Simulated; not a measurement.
# MgI2, PBE: a self-consistent calculation at fixed positions

Program: an electronic-structure code (development build), plane waves with its own PAW datasets. The cell is strained, with displaced atoms. It was generated, and needn't be a real material.

## Input

Lengths are in Å, energies in eV and positions fractional. Keys for the starting density, mixing and convergence are left out.

```yaml
crystal:
  lattice:
    - [4.135442, 0.013337, 0.006889]
    - [-2.05617, 3.579641, 0.016123]
    - [0.011448, 0.037548, 6.788714]
  atoms:
    - { symbol: Mg, position: [0.99773, 0.003399, 0.006132] }
    - { symbol: I, position: [0.32493, 0.64613, 0.249144] }
    - { symbol: I, position: [0.660182, 0.31814, 0.74535] }
kpoints:
  mp_grid: { grid: [5, 5, 3], shift: [0.0, 0.5, 0.5] }
magnetization:
  spin_polarized: false
scf:
  occupations: { method: fermi_dirac }
  lower_state_search: "off"
hamiltonian:
  pseudopotentials: { kind: paw }
  xc: pbe
basis:
  ecutwfc: 420
```

## Result

- Free energy: -16952.7402 eV per cell, -5650.9134 eV per atom (its zero depends on the PAW datasets)
- Energy extrapolated to zero smearing: -16952.7402 eV per cell
- Valence electrons: 44
- k-points at the start of the run: 38
- Spin: not polarised

Electrons near each atom are the smooth valence density's integral over a sphere (radii in Å: Mg 1.40, I 1.40). The spheres may overlap, only waves up to 11 Å⁻¹ are summed, and the values aren't ionic charges.

| Atom | Electrons |
|---|---|
| Mg 1 | 8.79 |
| I 2 | 15.15 |
| I 3 | 15.13 |

Long-wave Fourier components of the smooth valence density, as its integral over the cell times exp(-iG·r), in electrons:

| h k l | d, Å | Re | Im |
|---|---|---|---|
| 0 0 1 | 6.788 | 8.64 | -0.33 |
| 1 0 0 | 3.592 | -3.96 | -0.43 |
| 0 1 0 | 3.586 | -4.34 | -1.51 |
| 1 -1 0 | 3.573 | -3.83 | 1.02 |
| 0 0 2 | 3.394 | -15.0 | -1.35 |
| 1 0 1 | 3.186 | -11.2 | -1.36 |
| 0 1 1 | 3.185 | 25.4 | 1.93 |
| 1 -1 -1 | 3.165 | -11.1 | 2.07 |
| 1 0 -1 | 3.164 | 25.7 | 0.92 |
| 1 -1 1 | 3.158 | 25.7 | -0.91 |
| 0 1 -1 | 3.157 | -10.8 | -1.60 |
| 0 1 2 | 2.479 | 14.7 | 0.56 |
| 1 0 2 | 2.478 | 15.0 | 0.29 |
| 1 -1 -2 | 2.464 | 14.8 | -0.11 |

This state isn't known to be the ground state.
